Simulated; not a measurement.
# K2Yb2S4, PBE: a self-consistent calculation at fixed positions

Program: an electronic-structure code (development build), plane waves with its own PAW datasets. The cell is a known structure type with other elements put in, at an estimated volume. It was generated, and needn't be a real material.

## Input

Lengths are in Å, energies in eV and positions fractional. Keys for the starting density, mixing and convergence are left out.

```yaml
crystal:
  lattice:
    - [3.84206958, -2.21821858, 7.29945848]
    - [-1.92103529, 3.32733383, 0.0]
    - [3.84206958, 2.21821858, -7.29945848]
  atoms:
    - { symbol: K, position: [0.0, 0.0, 0.0], spin: 0.0 }
    - { symbol: K, position: [0.5, 0.0, 0.5], spin: 0.0 }
    - { symbol: Yb, position: [0.0, 0.0, 0.5], spin: 1.0 }
    - { symbol: Yb, position: [0.5, 0.0, 0.0], spin: -1.0 }
    - { symbol: S, position: [0.46226, 0.46226, 0.76887], spin: 0.0 }
    - { symbol: S, position: [0.96226, 0.46226, 0.26887], spin: 0.0 }
    - { symbol: S, position: [0.03774, 0.53774, 0.73113], spin: 0.0 }
    - { symbol: S, position: [0.53774, 0.53774, 0.23113], spin: 0.0 }
kpoints:
  mp_grid: { grid: [3, 6, 3], shift: [0.0, 0.0, 0.5] }
magnetization:
  spin_polarized: true
scf:
  occupations: { method: fermi_dirac }
hamiltonian:
  pseudopotentials: { kind: paw }
  xc: pbe
total_charge: 2
basis:
  ecutwfc: 420
```

## Result

- Free energy: -34300.8361 eV per cell, -4287.6045 eV per atom (its zero depends on the PAW datasets)
- Energy extrapolated to zero smearing: -34300.6414 eV per cell
- Valence electrons: 88
- k-points at the start of the run: 20
- Spin: collinear
- Total spin moment of the cell: about 0.0 μB

Electrons near each atom are the smooth valence density's integral over a sphere (radii in Å: K 1.40, Yb 1.40, S 1.32). The spheres may overlap, only waves up to 11 Å⁻¹ are summed, and the values aren't ionic charges. The spin moments are the program's own, from other spheres that don't overlap.

| Atom | Electrons | Spin moment, μB |
|---|---|---|
| K 1 | 7.82 | 0.00 |
| K 2 | 7.82 | 0.00 |
| Yb 3 | 22.03 | 0.27 |
| Yb 4 | 22.03 | -0.28 |
| S 5 | 5.24 | -0.01 |
| S 6 | 5.24 | 0.01 |
| S 7 | 5.24 | 0.01 |
| S 8 | 5.24 | -0.01 |

Long-wave Fourier components of the smooth valence density, as its integral over the cell times exp(-iG·r), in electrons:

| h k l | d, Å | Re | Im |
|---|---|---|---|
| 1 0 -1 | 7.300 | -35.7 | 0.00 |
| 2 0 -2 | 3.650 | 37.4 | 0.00 |
| 1 -1 -1 | 3.290 | -21.9 | 0.00 |
| 1 -1 1 | 3.290 | -21.9 | 0.00 |
| 1 0 1 | 3.290 | -21.9 | 0.00 |
| 2 -1 0 | 3.184 | 33.2 | 0.00 |
| 0 1 0 | 3.184 | 33.2 | 0.00 |
| 0 0 2 | 3.184 | 33.2 | 0.00 |
| 2 -1 -2 | 2.843 | 49.6 | 0.00 |
| 0 1 -2 | 2.843 | 49.6 | 0.00 |
| 2 0 0 | 2.843 | 49.7 | 0.00 |
| 3 -1 -1 | 2.650 | -16.6 | 0.00 |
| 1 1 -1 | 2.650 | -16.6 | 0.00 |
| 1 0 -3 | 2.650 | -16.6 | 0.00 |

This state isn't known to be the ground state.
